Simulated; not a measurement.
# O4Na2Mn2, r2SCAN: a self-consistent calculation at fixed positions

Program: an electronic-structure code (development build), plane waves with its own PAW datasets. The cell matches entry 1527919 of the Crystallography Open Database, at 0.999 times its volume per atom.

## Input

Lengths are in Å, energies in eV and positions fractional. Keys for the starting density, mixing and convergence are left out.

```yaml
crystal:
  lattice:
    - [4.76759045, 0.0, 0.0]
    - [0.0, 2.85055932, 0.0]
    - [0.0, 0.0, 6.30681252]
  symmetry: { detect: false, time_reversal: true }
  atoms:
    - { symbol: O, position: [0.25, 0.75, 0.875] }
    - { symbol: O, position: [0.75, 0.25, 0.125] }
    - { symbol: Na, position: [0.25, 0.25, 0.125] }
    - { symbol: Na, position: [0.75, 0.75, 0.875] }
    - { symbol: Mn, position: [0.25, 0.25, 0.625], spin: 4.5 }
    - { symbol: Mn, position: [0.75, 0.75, 0.375], spin: 4.5 }
    - { symbol: O, position: [0.25, 0.75, 0.375] }
    - { symbol: O, position: [0.75, 0.25, 0.625] }
kpoints:
  mp_grid: { grid: [4, 6, 3], shift: [0.0, 0.0, 0.0] }
magnetization:
  spin_polarized: true
scf:
  occupations: { method: tetrahedron }
  lower_state_search: standard
hamiltonian:
  pseudopotentials: { kind: paw }
  xc: r2scan
basis:
  ecutwfc: 500
```

## Result

- Free energy: -13062.7005 eV per cell, -1632.8376 eV per atom (its zero depends on the PAW datasets)
- Valence electrons: 72
- k-points at the start of the run: 38
- Spin: collinear
- Total spin moment of the cell: about 0.0 μB

Electrons near each atom are the smooth valence density's integral over a sphere (radii in Å: O 0.95, Na 1.40, Mn 1.40). The spheres may overlap, only waves up to 11 Å⁻¹ are summed, and the values aren't ionic charges. The spin moments are the program's own, from other spheres that don't overlap.

| Atom | Electrons | Spin moment, μB |
|---|---|---|
| O 1 | 5.62 | -0.10 |
| O 2 | 5.62 | 0.10 |
| Na 3 | 8.92 | 0.00 |
| Na 4 | 8.92 | 0.00 |
| Mn 5 | 14.16 | 3.60 |
| Mn 6 | 14.16 | -3.60 |
| O 7 | 5.66 | -0.12 |
| O 8 | 5.66 | 0.12 |

Long-wave Fourier components of the smooth valence density, as its integral over the cell times exp(-iG·r), in electrons:

| h k l | d, Å | Re | Im |
|---|---|---|---|
| 0 0 1 | 6.307 | -7.28 | 0.00 |
| 1 0 1 | 3.803 | 5.95 | 0.00 |
| 1 0 -1 | 3.803 | -5.95 | 0.00 |
| 1 0 2 | 2.630 | -15.0 | 0.00 |
| 1 0 -2 | 2.630 | 15.0 | 0.00 |
| 0 1 1 | 2.598 | 4.29 | 0.00 |
| 0 1 -1 | 2.598 | -4.29 | 0.00 |
| 1 1 0 | 2.447 | -14.7 | 0.00 |
| 1 -1 0 | 2.447 | 14.7 | 0.00 |
| 2 0 0 | 2.384 | -44.4 | 0.00 |
| 1 1 1 | 2.281 | 3.72 | 0.00 |
| 1 1 -1 | 2.281 | 3.72 | 0.00 |
| 1 -1 1 | 2.281 | -3.72 | 0.00 |
| 1 -1 -1 | 2.281 | -3.72 | 0.00 |

This state isn't known to be the ground state.
